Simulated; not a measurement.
# Ca3Li3Pb3, PBE: a self-consistent calculation at fixed positions

Program: an electronic-structure code (development build), plane waves with its own PAW datasets. The cell is strained, with displaced atoms. It was generated, and needn't be a real material.

## Input

Lengths are in Å, energies in eV and positions fractional. Keys for the starting density, mixing and convergence are left out.

```yaml
crystal:
  lattice:
    - [2.433681, 4.205687, -0.008817]
    - [-2.444471, 4.211917, 0.004341]
    - [-0.029313, -0.005757, 10.82327]
  atoms:
    - { symbol: Ca, position: [0.013591, 0.006845, 0.332456] }
    - { symbol: Ca, position: [0.007861, 0.960575, 0.658065] }
    - { symbol: Ca, position: [0.031613, 0.997428, 0.985524] }
    - { symbol: Li, position: [0.642305, 0.676211, 0.216049] }
    - { symbol: Li, position: [0.656232, 0.664178, 0.801819] }
    - { symbol: Li, position: [0.338776, 0.320805, 0.492927] }
    - { symbol: Pb, position: [0.345667, 0.339869, 0.152229] }
    - { symbol: Pb, position: [0.329226, 0.329627, 0.856481] }
    - { symbol: Pb, position: [0.689608, 0.663562, 0.5056] }
kpoints:
  mp_grid: { grid: [4, 4, 2], shift: [0.5, 0.0, 0.0] }
magnetization:
  spin_polarized: false
scf:
  occupations: { method: methfessel_paxton, width: 0.0637 }
  lower_state_search: "off"
hamiltonian:
  pseudopotentials: { kind: paw }
  xc: pbe
basis:
  ecutwfc: 420
```

## Result

- Free energy: -41787.8004 eV per cell, -4643.0889 eV per atom (its zero depends on the PAW datasets)
- Energy extrapolated to zero smearing: -41787.8002 eV per cell
- Valence electrons: 81
- k-points at the start of the run: 16
- Spin: not polarised

Electrons near each atom are the smooth valence density's integral over a sphere (radii in Å: Ca 1.40, Li 1.40, Pb 1.40). The spheres may overlap, only waves up to 11 Å⁻¹ are summed, and the values aren't ionic charges.

| Atom | Electrons |
|---|---|
| Ca 1 | 8.43 |
| Ca 2 | 8.44 |
| Ca 3 | 8.47 |
| Li 4 | 2.71 |
| Li 5 | 2.71 |
| Li 6 | 2.73 |
| Pb 7 | 12.14 |
| Pb 8 | 12.18 |
| Pb 9 | 12.21 |

Long-wave Fourier components of the smooth valence density, as its integral over the cell times exp(-iG·r), in electrons:

| h k l | d, Å | Re | Im |
|---|---|---|---|
| 0 0 1 | 10.823 | 0.85 | 0.39 |
| 0 0 2 | 5.412 | 3.78 | 1.27 |
| 0 1 0 | 4.225 | 2.58 | -5.13 |
| 1 0 0 | 4.216 | 3.09 | -8.35 |
| 1 1 0 | 4.209 | 2.41 | 6.55 |
| 0 1 1 | 3.942 | -2.56 | -15.2 |
| 1 0 -1 | 3.935 | -1.93 | -18.1 |
| 0 1 -1 | 3.930 | 1.28 | -16.3 |
| 1 1 -1 | 3.924 | 1.38 | 14.0 |
| 1 0 1 | 3.921 | -2.73 | -15.4 |
| 1 1 1 | 3.921 | 0.15 | 12.4 |
| 0 0 3 | 3.608 | -11.9 | 5.43 |
| 0 1 2 | 3.337 | 1.83 | 7.31 |
| 1 0 -2 | 3.334 | -0.64 | 5.31 |

This state isn't known to be the ground state.
